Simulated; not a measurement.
# SiCs2F6, a composed functional: a self-consistent calculation at fixed positions

Program: an electronic-structure code (development build), plane waves with its own PAW datasets. The cell matches entry 1010285 of the Crystallography Open Database, at 0.997 times its volume per atom.

## Input

Lengths are in Å, energies in eV and positions fractional. Keys for the starting density, mixing and convergence are left out.

```yaml
crystal:
  lattice:
    - [0.0, 4.439857, 4.439857]
    - [4.439857, 0.0, 4.439857]
    - [4.439857, 4.439857, 0.0]
  atoms:
    - { symbol: Si, position: [0.0, 0.0, 0.0] }
    - { symbol: Cs, position: [0.25, 0.25, 0.25] }
    - { symbol: Cs, position: [0.75, 0.75, 0.75] }
    - { symbol: F, position: [0.79, 0.21, 0.21] }
    - { symbol: F, position: [0.21, 0.79, 0.21] }
    - { symbol: F, position: [0.21, 0.79, 0.79] }
    - { symbol: F, position: [0.79, 0.21, 0.79] }
    - { symbol: F, position: [0.21, 0.21, 0.79] }
    - { symbol: F, position: [0.79, 0.79, 0.21] }
kpoints:
  mp_grid: { grid: [4, 4, 4], shift: [0.0, 0.0, 0.0] }
magnetization:
  spin_polarized: false
scf:
  occupations: { method: methfessel_paxton, width: 0.1574 }
  lower_state_search: "off"
hamiltonian:
  pseudopotentials: { kind: paw }
  xc: { exchange: { b88: 0.9, rpbe: 0.1 }, correlation: lyp }
basis:
  ecutwfc: 420
```

## Result

- Free energy: -16891.5140 eV per cell, -1876.8349 eV per atom (its zero depends on the PAW datasets)
- Energy extrapolated to zero smearing: -16891.5140 eV per cell
- Valence electrons: 64
- k-points at the start of the run: 8
- Spin: not polarised

Electrons near each atom are the smooth valence density's integral over a sphere (radii in Å: Si 1.40, Cs 1.40, F 0.96). The spheres may overlap, only waves up to 11 Å⁻¹ are summed, and the values aren't ionic charges.

| Atom | Electrons |
|---|---|
| Si 1 | 4.72 |
| Cs 2 | 6.69 |
| Cs 3 | 6.69 |
| F 4 | 6.70 |
| F 5 | 6.70 |
| F 6 | 6.70 |
| F 7 | 6.70 |
| F 8 | 6.70 |
| F 9 | 6.70 |

Long-wave Fourier components of the smooth valence density, as its integral over the cell times exp(-iG·r), in electrons:

| h k l | d, Å | Re | Im |
|---|---|---|---|
| 0 0 1 | 5.127 | 11.9 | 0.00 |
| 0 1 0 | 5.127 | 11.9 | 0.00 |
| 1 0 0 | 5.127 | 11.9 | 0.00 |
| 1 1 1 | 5.127 | 11.9 | 0.00 |
| 0 1 1 | 4.440 | 5.57 | 0.00 |
| 1 0 1 | 4.440 | 5.57 | 0.00 |
| 1 1 0 | 4.440 | 5.57 | 0.00 |
| 0 1 -1 | 3.139 | -1.00 | 0.00 |
| 1 0 -1 | 3.139 | -1.00 | 0.00 |
| 1 1 2 | 3.139 | -1.00 | 0.00 |
| 1 2 1 | 3.139 | -1.00 | 0.00 |
| 1 -1 0 | 3.139 | -1.00 | 0.00 |
| 2 1 1 | 3.139 | -1.00 | 0.00 |
| 0 1 2 | 2.677 | -1.42 | 0.00 |

This state isn't known to be the ground state.
